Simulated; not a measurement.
# NiLiCs2Br6, PBE +U: a self-consistent calculation at fixed positions

Program: an electronic-structure code (development build), plane waves with its own PAW datasets. The cell is a known structure type with other elements put in, at an estimated volume. It was generated, and needn't be a real material.

## Input

Lengths are in Å, energies in eV and positions fractional. Keys for the starting density, mixing and convergence are left out.

```yaml
crystal:
  lattice:
    - [0.0, 5.11779518, 5.11779518]
    - [5.11779518, 0.0, 5.11779518]
    - [5.11779518, 5.11779518, 0.0]
  atoms:
    - { symbol: Ni, position: [0.0, 0.0, 0.0], spin: 3.0 }
    - { symbol: Li, position: [0.5, 0.5, 0.5] }
    - { symbol: Cs, position: [0.25, 0.25, 0.25] }
    - { symbol: Cs, position: [0.75, 0.75, 0.75] }
    - { symbol: Br, position: [0.755969603, 0.244030397, 0.244030397] }
    - { symbol: Br, position: [0.244030397, 0.755969603, 0.755969603] }
    - { symbol: Br, position: [0.244030397, 0.755969603, 0.244030397] }
    - { symbol: Br, position: [0.755969603, 0.244030397, 0.755969603] }
    - { symbol: Br, position: [0.244030397, 0.244030397, 0.755969603] }
    - { symbol: Br, position: [0.755969603, 0.755969603, 0.244030397] }
kpoints:
  mp_grid: { grid: [3, 3, 3], shift: [0.0, 0.0, 0.0] }
magnetization:
  spin_polarized: true
scf:
  occupations: { method: fermi_dirac, width: 0.0476 }
hamiltonian:
  pseudopotentials: { kind: paw }
  xc: pbe
  hubbard:
    projectors: all-electron-ortho-atomic
    sites: [{ species: Ni, l: d, u_eff: 2.52 }]
basis:
  ecutwfc: 420
```

## Result

- Free energy: -34094.9884 eV per cell, -3409.4988 eV per atom (its zero depends on the PAW datasets)
- Energy extrapolated to zero smearing: -34094.9636 eV per cell
- Valence electrons: 81
- k-points at the start of the run: 4
- Spin: collinear
- Total spin moment of the cell: about 1.1 μB

Electrons near each atom are the smooth valence density's integral over a sphere (radii in Å: Ni 1.38, Li 1.40, Cs 1.40, Br 1.40). The spheres may overlap, only waves up to 11 Å⁻¹ are summed, and the values aren't ionic charges. The spin moments are the program's own, from other spheres that don't overlap.

| Atom | Electrons | Spin moment, μB |
|---|---|---|
| Ni 1 | 17.34 | 1.24 |
| Li 2 | 2.70 | 0.02 |
| Cs 3 | 6.72 | 0.00 |
| Cs 4 | 6.72 | 0.00 |
| Br 5 | 6.10 | -0.03 |
| Br 6 | 6.10 | -0.03 |
| Br 7 | 6.10 | -0.03 |
| Br 8 | 6.10 | -0.03 |
| Br 9 | 6.10 | -0.03 |
| Br 10 | 6.10 | -0.03 |

Eigenvalues of the Hubbard occupation matrices (spin up; spin down):

- Ni 1 3d: 0.94 0.94 1.00 1.00 1.00; 0.33 0.33 0.99 0.99 0.99

Long-wave Fourier components of the smooth valence density, as its integral over the cell times exp(-iG·r), in electrons:

| h k l | d, Å | Re | Im |
|---|---|---|---|
| 0 1 0 | 5.910 | 15.3 | 0.00 |
| 1 0 0 | 5.910 | 15.3 | 0.00 |
| 1 1 1 | 5.910 | 15.3 | 0.00 |
| 0 0 1 | 5.910 | 15.3 | 0.00 |
| 0 1 1 | 5.118 | 16.8 | 0.00 |
| 1 0 1 | 5.118 | 16.8 | 0.00 |
| 1 1 0 | 5.118 | 16.8 | 0.00 |
| 1 -1 0 | 3.619 | 17.0 | 0.00 |
| 0 1 -1 | 3.619 | 17.0 | 0.00 |
| 1 0 -1 | 3.619 | 17.0 | 0.00 |
| 1 2 1 | 3.619 | 17.0 | 0.00 |
| 2 1 1 | 3.619 | 17.0 | 0.00 |
| 1 1 2 | 3.619 | 17.0 | 0.00 |
| 0 2 1 | 3.086 | 11.6 | 0.00 |

This state isn't known to be the ground state.
